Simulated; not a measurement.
# O6F4K6, PBEsol: a self-consistent calculation at fixed positions

Program: an electronic-structure code (development build), plane waves with its own PAW datasets. The cell is a known structure type with other elements put in, then strained and with its atoms displaced. It was generated, and needn't be a real material.

## Input

Lengths are in Å, energies in eV and positions fractional. Keys for the starting density, mixing and convergence are left out.

```yaml
crystal:
  lattice:
    - [3.667784, 2.181617, 5.402867]
    - [-3.792156, 2.264281, 5.454896]
    - [0.009403, -4.379701, 5.402937]
  atoms:
    - { symbol: O, position: [0.921303, 0.752562, 0.577801] }
    - { symbol: O, position: [0.57824, 0.920179, 0.751702] }
    - { symbol: O, position: [0.749893, 0.577819, 0.922387] }
    - { symbol: O, position: [0.078256, 0.249127, 0.419974] }
    - { symbol: O, position: [0.421454, 0.075808, 0.254441] }
    - { symbol: O, position: [0.251767, 0.423312, 0.075272] }
    - { symbol: F, position: [0.998462, 0.999352, 0.002224] }
    - { symbol: F, position: [0.502489, 0.499969, 0.498625] }
    - { symbol: K, position: [0.316024, 0.754458, 0.182719] }
    - { symbol: K, position: [0.183759, 0.317172, 0.750644] }
    - { symbol: K, position: [0.758431, 0.178782, 0.317952] }
    - { symbol: K, position: [0.68395, 0.25834, 0.808739] }
    - { symbol: K, position: [0.813555, 0.680304, 0.253735] }
    - { symbol: K, position: [0.24979, 0.817604, 0.68194] }
    - { symbol: F, position: [0.750291, 0.74967, 0.74854] }
    - { symbol: F, position: [0.248583, 0.251304, 0.247949] }
kpoints:
  mp_grid: { grid: [3, 3, 3], shift: [0.5, 0.0, 0.0] }
magnetization:
  spin_polarized: false
scf:
  occupations: { method: fermi_dirac }
  lower_state_search: "off"
hamiltonian:
  pseudopotentials: { kind: paw }
  xc: pbesol
basis:
  ecutwfc: 420
```

## Result

- Free energy: -15636.2664 eV per cell, -977.2667 eV per atom (its zero depends on the PAW datasets)
- Energy extrapolated to zero smearing: -15636.1303 eV per cell
- Valence electrons: 118
- k-points at the start of the run: 14
- Spin: not polarised

Electrons near each atom are the smooth valence density's integral over a sphere (radii in Å: O 0.95, F 0.96, K 1.40). The spheres may overlap, only waves up to 11 Å⁻¹ are summed, and the values aren't ionic charges.

| Atom | Electrons |
|---|---|
| O 1 | 5.95 |
| O 2 | 5.97 |
| O 3 | 5.86 |
| O 4 | 5.95 |
| O 5 | 5.91 |
| O 6 | 5.86 |
| F 7 | 6.68 |
| F 8 | 6.69 |
| K 9 | 7.87 |
| K 10 | 7.87 |
| K 11 | 7.88 |
| K 12 | 7.87 |
| K 13 | 7.87 |
| K 14 | 7.87 |
| F 15 | 7.70 |
| F 16 | 7.65 |

Long-wave Fourier components of the smooth valence density, as its integral over the cell times exp(-iG·r), in electrons:

| h k l | d, Å | Re | Im |
|---|---|---|---|
| 0 1 0 | 6.114 | -0.10 | 0.21 |
| 0 0 1 | 6.100 | -0.52 | -0.02 |
| 1 0 0 | 5.966 | 0.30 | 0.21 |
| 1 1 1 | 5.420 | -0.65 | 0.08 |
| 1 1 0 | 5.144 | -8.29 | -1.04 |
| 0 1 1 | 5.065 | -8.82 | -0.53 |
| 1 0 1 | 5.063 | -8.70 | -1.01 |
| 0 1 -1 | 3.827 | 12.3 | 0.69 |
| 1 0 -1 | 3.755 | 12.9 | -0.20 |
| 1 -1 0 | 3.729 | 13.3 | 0.06 |
| 1 2 1 | 3.480 | 32.1 | -0.62 |
| 1 1 2 | 3.449 | 31.9 | -0.13 |
| 2 1 1 | 3.424 | 31.6 | -0.42 |
| 1 1 -1 | 3.240 | 0.21 | -0.05 |

This state isn't known to be the ground state.
